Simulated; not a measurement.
# CdF2, PBE with spin-orbit coupling: a self-consistent calculation at fixed positions

Program: an electronic-structure code (development build), plane waves with its own PAW datasets. The cell matches entry 9009006 of the Crystallography Open Database, at 1.039 times its volume per atom.

## Input

Lengths are in Å, energies in eV and positions fractional. Keys for the starting density, mixing and convergence are left out.

```yaml
crystal:
  lattice:
    - [0.0, 2.728551, 2.728551]
    - [2.728551, 0.0, 2.728551]
    - [2.728551, 2.728551, 0.0]
  atoms:
    - { symbol: Cd, position: [0.0, 0.0, 0.0] }
    - { symbol: F, position: [0.25, 0.25, 0.25] }
    - { symbol: F, position: [0.75, 0.75, 0.75] }
kpoints:
  mp_grid: { grid: [6, 6, 6], shift: [0.0, 0.0, 0.0] }
magnetization:
  noncollinear: true
  spin_orbit: true
scf:
  occupations: { method: fermi_dirac }
hamiltonian:
  pseudopotentials: { kind: paw_fr }
  xc: pbe
basis:
  ecutwfc: 420
```

## Result

- Free energy: -9874.8524 eV per cell, -3291.6175 eV per atom (its zero depends on the PAW datasets)
- Energy extrapolated to zero smearing: -9874.8524 eV per cell
- Valence electrons: 34
- k-points at the start of the run: 16
- Spin: spinor wavefunctions, with every site's spin moment under 0.01 μB

Electrons near each atom are the smooth valence density's integral over a sphere (radii in Å: Cd 1.40, F 0.96). The spheres may overlap, only waves up to 11 Å⁻¹ are summed, and the values aren't ionic charges.

| Atom | Electrons |
|---|---|
| Cd 1 | 18.49 |
| F 2 | 6.69 |
| F 3 | 6.69 |

Long-wave Fourier components of the smooth valence density, as its integral over the cell times exp(-iG·r), in electrons:

| h k l | d, Å | Re | Im |
|---|---|---|---|
| 0 0 1 | 3.151 | 13.9 | 0.00 |
| 0 1 0 | 3.151 | 13.9 | 0.00 |
| 1 0 0 | 3.151 | 13.9 | 0.00 |
| 1 1 1 | 3.151 | 13.9 | 0.00 |
| 0 1 1 | 2.729 | 2.17 | 0.00 |
| 1 0 1 | 2.729 | 2.17 | 0.00 |
| 1 1 0 | 2.729 | 2.17 | 0.00 |
| 1 2 1 | 1.929 | 16.6 | 0.00 |
| 2 1 1 | 1.929 | 16.6 | 0.00 |
| 0 1 -1 | 1.929 | 16.6 | 0.00 |
| 1 0 -1 | 1.929 | 16.6 | 0.00 |
| 1 1 2 | 1.929 | 16.6 | 0.00 |
| 1 -1 0 | 1.929 | 16.6 | 0.00 |
| 0 1 2 | 1.645 | 7.05 | 0.00 |

This state isn't known to be the ground state.
